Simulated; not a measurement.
# LiBr6NdGa2, PBE +U: a self-consistent calculation at fixed positions

Program: an electronic-structure code (development build), plane waves with its own PAW datasets. The cell is a known structure type with other elements put in, at an estimated volume. It was generated, and needn't be a real material.

## Input

Lengths are in Å, energies in eV and positions fractional. Keys for the starting density, mixing and convergence are left out.

```yaml
crystal:
  lattice:
    - [0.0, 5.20317177, 5.20317177]
    - [5.20317177, 0.0, 5.20317177]
    - [5.20317177, 5.20317177, 0.0]
  atoms:
    - { symbol: Li, position: [0.5, 0.5, 0.5] }
    - { symbol: Br, position: [0.7554, 0.2446, 0.2446] }
    - { symbol: Br, position: [0.2446, 0.7554, 0.2446] }
    - { symbol: Br, position: [0.2446, 0.7554, 0.7554] }
    - { symbol: Br, position: [0.7554, 0.2446, 0.7554] }
    - { symbol: Br, position: [0.2446, 0.2446, 0.7554] }
    - { symbol: Br, position: [0.7554, 0.7554, 0.2446] }
    - { symbol: Nd, position: [0.0, 0.0, 0.0] }
    - { symbol: Ga, position: [0.25, 0.25, 0.25] }
    - { symbol: Ga, position: [0.75, 0.75, 0.75] }
kpoints:
  mp_grid: { grid: [3, 3, 3], shift: [0.0, 0.0, 0.0] }
magnetization:
  spin_polarized: true
scf:
  occupations: { method: fermi_dirac }
hamiltonian:
  pseudopotentials: { kind: paw }
  xc: pbe
  hubbard:
    projectors: all-electron-ortho-atomic
    sites: [{ species: Nd, l: f, u_eff: 6.14 }]
basis:
  ecutwfc: 420
```

## Result

- Free energy: -31809.0365 eV per cell, -3180.9036 eV per atom (its zero depends on the PAW datasets)
- Energy extrapolated to zero smearing: -31809.0365 eV per cell
- Valence electrons: 85
- k-points at the start of the run: 4
- Spin: collinear
- Total spin moment of the cell: about 3.0 μB

Electrons near each atom are the smooth valence density's integral over a sphere (radii in Å: Li 1.40, Br 1.40, Nd 1.40, Ga 1.40). The spheres may overlap, only waves up to 11 Å⁻¹ are summed, and the values aren't ionic charges. The spin moments are the program's own, from other spheres that don't overlap.

| Atom | Electrons | Spin moment, μB |
|---|---|---|
| Li 1 | 2.65 | 0.00 |
| Br 2 | 6.20 | -0.01 |
| Br 3 | 6.20 | -0.01 |
| Br 4 | 6.20 | -0.01 |
| Br 5 | 6.20 | -0.01 |
| Br 6 | 6.20 | -0.01 |
| Br 7 | 6.20 | -0.01 |
| Nd 8 | 11.99 | 2.92 |
| Ga 9 | 11.32 | 0.00 |
| Ga 10 | 11.32 | 0.00 |

Eigenvalues of the Hubbard occupation matrices (spin up; spin down):

- Nd 8 4f: 0.00 0.04 0.04 0.04 1.00 1.00 1.00; 0.00 0.01 0.01 0.01 0.03 0.03 0.03

Long-wave Fourier components of the smooth valence density, as its integral over the cell times exp(-iG·r), in electrons:

| h k l | d, Å | Re | Im |
|---|---|---|---|
| 0 0 1 | 6.008 | 9.85 | 0.00 |
| 0 1 0 | 6.008 | 9.85 | 0.00 |
| 1 0 0 | 6.008 | 9.85 | 0.00 |
| 1 1 1 | 6.008 | 9.85 | 0.00 |
| 0 1 1 | 5.203 | 1.32 | 0.00 |
| 1 0 1 | 5.203 | 1.32 | 0.00 |
| 1 1 0 | 5.203 | 1.32 | 0.00 |
| 0 1 -1 | 3.679 | 22.0 | 0.00 |
| 1 0 -1 | 3.679 | 22.0 | 0.00 |
| 1 1 2 | 3.679 | 22.0 | 0.00 |
| 1 2 1 | 3.679 | 22.0 | 0.00 |
| 1 -1 0 | 3.679 | 22.0 | 0.00 |
| 2 1 1 | 3.679 | 22.0 | 0.00 |
| 0 1 2 | 3.138 | 4.85 | 0.00 |

This state isn't known to be the ground state. An open f shell has many self-consistent states, and a run often ends in a higher one.
